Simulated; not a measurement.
# Pr4Co4Si2C2, PBE: a self-consistent calculation at fixed positions

Program: an electronic-structure code (development build), plane waves with its own PAW datasets. The cell matches entry 4338730 of the Crystallography Open Database, at 0.994 times its volume per atom.

## Input

Lengths are in Å, energies in eV and positions fractional. Keys for the starting density, mixing and convergence are left out.

```yaml
crystal:
  lattice:
    - [-3.99523902, 6.09491794, 8.97224462]
    - [1.99761951, -3.04745897, 4.48612231]
    - [1.99761951, 3.04745897, -4.48612231]
  atoms:
    - { symbol: Pr, position: [0.154955, 0.80991, 0.5], spin: 2.0 }
    - { symbol: Pr, position: [0.654955, 0.80991, 0.5], spin: 2.0 }
    - { symbol: Pr, position: [0.345045, 0.19009, 0.5], spin: 2.0 }
    - { symbol: Pr, position: [0.845045, 0.19009, 0.5], spin: 2.0 }
    - { symbol: Co, position: [0.3978, 0.5, 0.2956], spin: 3.0 }
    - { symbol: Co, position: [0.8978, 0.5, 0.2956], spin: 3.0 }
    - { symbol: Co, position: [0.1022, 0.5, 0.7044], spin: 3.0 }
    - { symbol: Co, position: [0.6022, 0.5, 0.7044], spin: 3.0 }
    - { symbol: Si, position: [0.0, 0.0, 0.0] }
    - { symbol: Si, position: [0.5, 0.0, 0.0] }
    - { symbol: C, position: [0.25, 0.5, 0.0] }
    - { symbol: C, position: [0.75, 0.5, 0.0] }
kpoints:
  mp_grid: { grid: [2, 5, 5], shift: [0.5, 0.5, 0.5] }
magnetization:
  spin_polarized: true
scf:
  occupations: { method: cold, width: 0.0106 }
hamiltonian:
  pseudopotentials: { kind: paw }
  xc: pbe
total_charge: -1
basis:
  ecutwfc: 420
```

## Result

- Free energy: -50008.4341 eV per cell, -4167.3695 eV per atom (its zero depends on the PAW datasets)
- Energy extrapolated to zero smearing: -50008.4341 eV per cell
- Valence electrons: 137
- k-points at the start of the run: 25 (the crystal's symmetry wasn't imposed)
- Spin: collinear
- Total spin moment of the cell: about 10.6 μB

Electrons near each atom are the smooth valence density's integral over a sphere (radii in Å: Pr 1.40, Co 1.39, Si 1.40, C 1.06). The spheres may overlap, only waves up to 11 Å⁻¹ are summed, and the values aren't ionic charges. The spin moments are the program's own, from other spheres that don't overlap.

| Atom | Electrons | Spin moment, μB |
|---|---|---|
| Pr 1 | 10.54 | 2.08 |
| Pr 2 | 10.54 | 2.08 |
| Pr 3 | 10.54 | 2.08 |
| Pr 4 | 10.54 | 2.08 |
| Co 5 | 17.29 | 0.12 |
| Co 6 | 17.29 | 0.12 |
| Co 7 | 17.29 | 0.25 |
| Co 8 | 17.29 | 0.25 |
| Si 9 | 3.55 | -0.01 |
| Si 10 | 3.55 | -0.01 |
| C 11 | 3.99 | 0.02 |
| C 12 | 3.99 | 0.02 |

Long-wave Fourier components of the smooth valence density, as its integral over the cell times exp(-iG·r), in electrons:

| h k l | d, Å | Re | Im |
|---|---|---|---|
| 0 1 -1 | 5.042 | 1.92 | -0.01 |
| 2 0 0 | 5.042 | 1.93 | 0.01 |
| 2 1 -1 | 4.486 | 45.1 | 0.00 |
| 0 1 0 | 3.650 | -46.9 | 0.00 |
| 2 0 -1 | 3.650 | -46.9 | 0.00 |
| 2 -1 0 | 3.341 | -32.9 | 0.02 |
| 0 0 1 | 3.341 | -32.9 | 0.02 |
| 2 -1 1 | 3.047 | -12.6 | -0.03 |
| 4 1 -1 | 2.685 | 27.8 | 0.00 |
| 2 2 -2 | 2.685 | 27.8 | 0.00 |
| 0 2 -1 | 2.680 | 6.10 | -0.01 |
| 2 1 0 | 2.680 | 6.10 | 0.01 |
| 4 0 -1 | 2.680 | 6.10 | 0.01 |
| 2 1 -2 | 2.680 | 6.10 | -0.01 |

This state isn't known to be the ground state. An open f shell has many self-consistent states, and a run often ends in a higher one.
